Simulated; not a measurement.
# Cd4In4S16Li8, a composed functional: a self-consistent calculation at fixed positions

Program: an electronic-structure code (development build), plane waves with its own PAW datasets. The cell is a crystal's, with a point defect. It was generated, and needn't be a real material.

## Input

Lengths are in Å, energies in eV and positions fractional. Keys for the starting density, mixing and convergence are left out.

```yaml
crystal:
  lattice:
    - [7.967943, 0.056636, 0.03505]
    - [0.050139, 7.101155, -0.098891]
    - [0.057701, -0.183893, 13.344829]
  atoms:
    - { symbol: Cd, position: [0.991641, 0.848657, 0.191469] }
    - { symbol: Cd, position: [0.992425, 0.843467, 0.679452] }
    - { symbol: Cd, position: [0.480841, 0.16591, 0.436744] }
    - { symbol: Cd, position: [0.500419, 0.154831, 0.936888] }
    - { symbol: In, position: [0.489954, 0.848181, 0.179411] }
    - { symbol: In, position: [0.487421, 0.826415, 0.685131] }
    - { symbol: In, position: [0.013861, 0.190628, 0.431117] }
    - { symbol: In, position: [0.001206, 0.174778, 0.942712] }
    - { symbol: S, position: [0.753988, 0.681252, 0.430525] }
    - { symbol: Li, position: [0.754163, 0.680699, 0.954427] }
    - { symbol: Li, position: [0.738419, 0.33126, 0.184878] }
    - { symbol: Li, position: [0.752092, 0.338783, 0.692523] }
    - { symbol: Li, position: [0.248541, 0.663215, 0.436408] }
    - { symbol: Li, position: [0.238802, 0.644912, 0.929268] }
    - { symbol: Li, position: [0.248417, 0.345583, 0.186321] }
    - { symbol: Li, position: [0.257566, 0.321857, 0.69705] }
    - { symbol: S, position: [0.00824, 0.868732, 0.381453] }
    - { symbol: S, position: [0.007821, 0.857044, 0.883062] }
    - { symbol: S, position: [0.492162, 0.132168, 0.125278] }
    - { symbol: S, position: [0.500845, 0.155635, 0.632159] }
    - { symbol: S, position: [0.743807, 0.661678, 0.12766] }
    - { symbol: Li, position: [0.714676, 0.673135, 0.62627] }
    - { symbol: S, position: [0.755339, 0.341604, 0.370309] }
    - { symbol: S, position: [0.759399, 0.352555, 0.874688] }
    - { symbol: S, position: [0.286379, 0.683363, 0.113374] }
    - { symbol: S, position: [0.282865, 0.675313, 0.634033] }
    - { symbol: S, position: [0.222392, 0.354434, 0.388596] }
    - { symbol: S, position: [0.233885, 0.326829, 0.874968] }
    - { symbol: S, position: [0.508056, 0.790004, 0.372775] }
    - { symbol: S, position: [0.500071, 0.80713, 0.852317] }
    - { symbol: S, position: [0.014343, 0.164054, 0.102426] }
    - { symbol: S, position: [0.985665, 0.201638, 0.615588] }
kpoints:
  mp_grid: { grid: [3, 3, 2], shift: [0.0, 0.5, 0.0] }
magnetization:
  spin_polarized: false
scf:
  occupations: { method: fermi_dirac, width: 0.0174 }
  lower_state_search: "off"
hamiltonian:
  pseudopotentials: { kind: paw }
  xc: { exchange: r2scan, correlation: pbe }
total_charge: -2
basis:
  ecutwfc: 500
```

## Result

- Free energy: -71664.5513 eV per cell, -2239.5172 eV per atom (its zero depends on the PAW datasets)
- Energy extrapolated to zero smearing: -71664.5467 eV per cell
- Valence electrons: 254
- k-points at the start of the run: 10
- Spin: not polarised

Electrons near each atom are the smooth valence density's integral over a sphere (radii in Å: Cd 1.40, In 1.40, S 1.32, Li 1.40). The spheres may overlap, only waves up to 11 Å⁻¹ are summed, and the values aren't ionic charges.

| Atom | Electrons |
|---|---|
| Cd 1 | 18.66 |
| Cd 2 | 18.62 |
| Cd 3 | 18.60 |
| Cd 4 | 18.63 |
| In 5 | 11.90 |
| In 6 | 12.05 |
| In 7 | 11.86 |
| In 8 | 11.89 |
| S 9 | 5.15 |
| Li 10 | 2.75 |
| Li 11 | 2.66 |
| Li 12 | 2.79 |
| Li 13 | 2.84 |
| Li 14 | 2.79 |
| Li 15 | 2.56 |
| Li 16 | 2.76 |
| S 17 | 5.43 |
| S 18 | 5.41 |
| S 19 | 5.61 |
| S 20 | 5.39 |
| S 21 | 5.43 |
| Li 22 | 2.81 |
| S 23 | 5.34 |
| S 24 | 5.38 |
| S 25 | 5.52 |
| S 26 | 5.63 |
| S 27 | 5.65 |
| S 28 | 5.50 |
| S 29 | 5.33 |
| S 30 | 5.47 |
| S 31 | 5.62 |
| S 32 | 5.39 |

Long-wave Fourier components of the smooth valence density, as its integral over the cell times exp(-iG·r), in electrons:

| h k l | d, Å | Re | Im |
|---|---|---|---|
| 0 0 1 | 13.341 | -0.24 | -2.81 |
| 1 0 0 | 7.967 | -0.75 | -3.51 |
| 0 1 0 | 7.099 | 50.9 | -0.88 |
| 1 0 1 | 6.867 | 2.03 | -0.55 |
| 1 0 -1 | 6.813 | -3.76 | 3.60 |
| 0 0 2 | 6.670 | 4.20 | 3.25 |
| 0 1 -1 | 6.340 | 1.64 | -0.38 |
| 0 1 1 | 6.196 | 5.13 | -0.96 |
| 1 1 0 | 5.338 | -2.60 | 12.4 |
| 1 -1 0 | 5.263 | 3.49 | -15.9 |
| 1 0 2 | 5.137 | -15.0 | -15.5 |
| 1 0 -2 | 5.092 | -13.2 | 11.4 |
| 1 1 -1 | 4.982 | 2.38 | -3.72 |
| 1 -1 1 | 4.941 | -5.99 | -4.07 |

This state isn't known to be the ground state.
